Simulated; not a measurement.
# Te4Zn2I2, a composed functional: a self-consistent calculation at fixed positions

Program: an electronic-structure code (development build), plane waves with its own PAW datasets. The cell is disordered. It was generated, and needn't be a real material.

## Input

Lengths are in Å, energies in eV and positions fractional. Keys for the starting density, mixing and convergence are left out.

```yaml
crystal:
  lattice:
    - [5.671281, 0.29803, -0.558214]
    - [-1.188818, 7.167291, -0.230656]
    - [0.981234, 0.767166, 6.428379]
  atoms:
    - { symbol: Te, position: [0.772977, 0.817375, 0.739407] }
    - { symbol: Te, position: [0.598535, 0.187732, 0.500903] }
    - { symbol: Te, position: [0.963943, 0.404966, 0.798751] }
    - { symbol: Te, position: [0.899296, 0.623021, 0.219427] }
    - { symbol: Zn, position: [0.898098, 0.056517, 0.120257] }
    - { symbol: Zn, position: [0.376919, 0.89412, 0.085233] }
    - { symbol: I, position: [0.438589, 0.347905, 0.052493] }
    - { symbol: I, position: [0.380204, 0.593721, 0.465024] }
kpoints:
  mp_grid: { grid: [3, 3, 3], shift: [0.5, 0.5, 0.5] }
magnetization:
  spin_polarized: false
scf:
  occupations: { method: fermi_dirac }
  lower_state_search: "off"
hamiltonian:
  pseudopotentials: { kind: paw }
  xc:
    exchange: { pbe: { weight: 1.0, kappa: 1.234, mu: 0.1252 } }
    correlation: pbesol
basis:
  ecutwfc: 420
```

## Result

- Free energy: -49056.8024 eV per cell, -6132.1003 eV per atom (its zero depends on the PAW datasets)
- Energy extrapolated to zero smearing: -49056.7116 eV per cell
- Valence electrons: 122
- k-points at the start of the run: 14
- Spin: not polarised

Electrons near each atom are the smooth valence density's integral over a sphere (radii in Å: Te 1.40, Zn 1.40, I 1.40). The spheres may overlap, only waves up to 11 Å⁻¹ are summed, and the values aren't ionic charges.

| Atom | Electrons |
|---|---|
| Te 1 | 13.88 |
| Te 2 | 13.89 |
| Te 3 | 13.85 |
| Te 4 | 13.90 |
| Zn 5 | 10.80 |
| Zn 6 | 10.79 |
| I 7 | 15.00 |
| I 8 | 14.98 |

Long-wave Fourier components of the smooth valence density, as its integral over the cell times exp(-iG·r), in electrons:

| h k l | d, Å | Re | Im |
|---|---|---|---|
| 0 1 0 | 7.210 | -13.1 | 0.76 |
| 0 0 1 | 6.522 | 8.82 | -7.49 |
| 1 0 0 | 5.661 | -8.01 | 15.7 |
| 0 1 1 | 5.006 | 10.2 | -6.03 |
| 1 -1 0 | 4.716 | -2.45 | 2.20 |
| 0 1 -1 | 4.684 | 4.55 | -2.99 |
| 1 0 1 | 4.422 | 2.15 | 4.23 |
| 1 1 0 | 4.229 | -3.50 | 18.5 |
| 1 0 -1 | 4.142 | 22.4 | -10.3 |
| 1 -1 1 | 3.842 | -4.44 | -7.90 |
| 1 -1 -1 | 3.801 | 20.2 | -7.81 |
| 1 1 1 | 3.701 | -5.09 | -24.6 |
| 0 2 0 | 3.605 | -0.93 | 2.90 |
| 1 1 -1 | 3.413 | -13.2 | 4.11 |

This state isn't known to be the ground state.
